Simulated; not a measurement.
# F5Bi, PBEsol: a self-consistent calculation at fixed positions

Program: an electronic-structure code (development build), plane waves with its own PAW datasets. The cell is a known structure type with other elements put in, at an estimated volume, with no exact symmetry. It was generated, and needn't be a real material.

## Input

Lengths are in Å, energies in eV and positions fractional. Keys for the starting density, mixing and convergence are left out.

```yaml
crystal:
  lattice:
    - [0.01027315, -0.0151736, 4.19209357]
    - [3.28130119, -3.20072182, 2.11584721]
    - [3.33233777, 3.26203154, -2.0998602]
  atoms:
    - { symbol: F, position: [0.1154, 0.150183, 0.383179] }
    - { symbol: F, position: [0.281014, 0.617055, 0.176284] }
    - { symbol: F, position: [0.884416, 0.823094, 0.618661] }
    - { symbol: F, position: [0.751407, 0.334368, 0.822108] }
    - { symbol: Bi, position: [0.018484, 0.966783, 0.990446] }
    - { symbol: F, position: [0.484533, 0.016604, 0.014514] }
kpoints:
  mp_grid: { grid: [5, 4, 4], shift: [0.5, 0.0, 0.0] }
magnetization:
  spin_polarized: false
scf:
  occupations: { method: cold, width: 0.1591 }
  lower_state_search: "off"
hamiltonian:
  pseudopotentials: { kind: paw }
  xc: pbesol
basis:
  ecutwfc: 420
```

## Result

- Free energy: -16239.9038 eV per cell, -2706.6506 eV per atom (its zero depends on the PAW datasets)
- Energy extrapolated to zero smearing: -16239.9038 eV per cell
- Valence electrons: 50
- k-points at the start of the run: 42
- Spin: not polarised

Electrons near each atom are the smooth valence density's integral over a sphere (radii in Å: F 0.96, Bi 1.40). The spheres may overlap, only waves up to 11 Å⁻¹ are summed, and the values aren't ionic charges.

| Atom | Electrons |
|---|---|
| F 1 | 6.65 |
| F 2 | 6.77 |
| F 3 | 6.73 |
| F 4 | 6.75 |
| Bi 5 | 13.94 |
| F 6 | 6.74 |

Long-wave Fourier components of the smooth valence density, as the integral over the cell of the density times exp(-iG·r), in electrons:

| h k l | d, Å | Re | Im |
|---|---|---|---|
| 0 0 1 | 4.660 | 13.1 | 0.12 |
| 0 1 0 | 4.573 | 15.3 | 0.79 |
| 1 1 0 | 3.549 | 10.7 | 1.16 |
| 1 0 -1 | 3.533 | 11.7 | -3.71 |
| 1 1 -1 | 3.526 | 10.9 | 0.58 |
| 1 0 0 | 3.503 | 10.7 | -1.49 |
| 0 1 1 | 3.306 | 7.46 | 1.00 |
| 0 1 -1 | 3.223 | 5.11 | -0.26 |
| 1 1 1 | 2.422 | 4.35 | 1.43 |
| 1 0 -2 | 2.419 | 3.58 | -3.70 |
| 1 2 0 | 2.405 | -16.4 | -0.99 |
| 1 1 -2 | 2.401 | -16.8 | -2.25 |
| 1 0 1 | 2.390 | -16.8 | 0.52 |
| 1 -1 -1 | 2.387 | -15.9 | -0.68 |

This state isn't known to be the ground state.
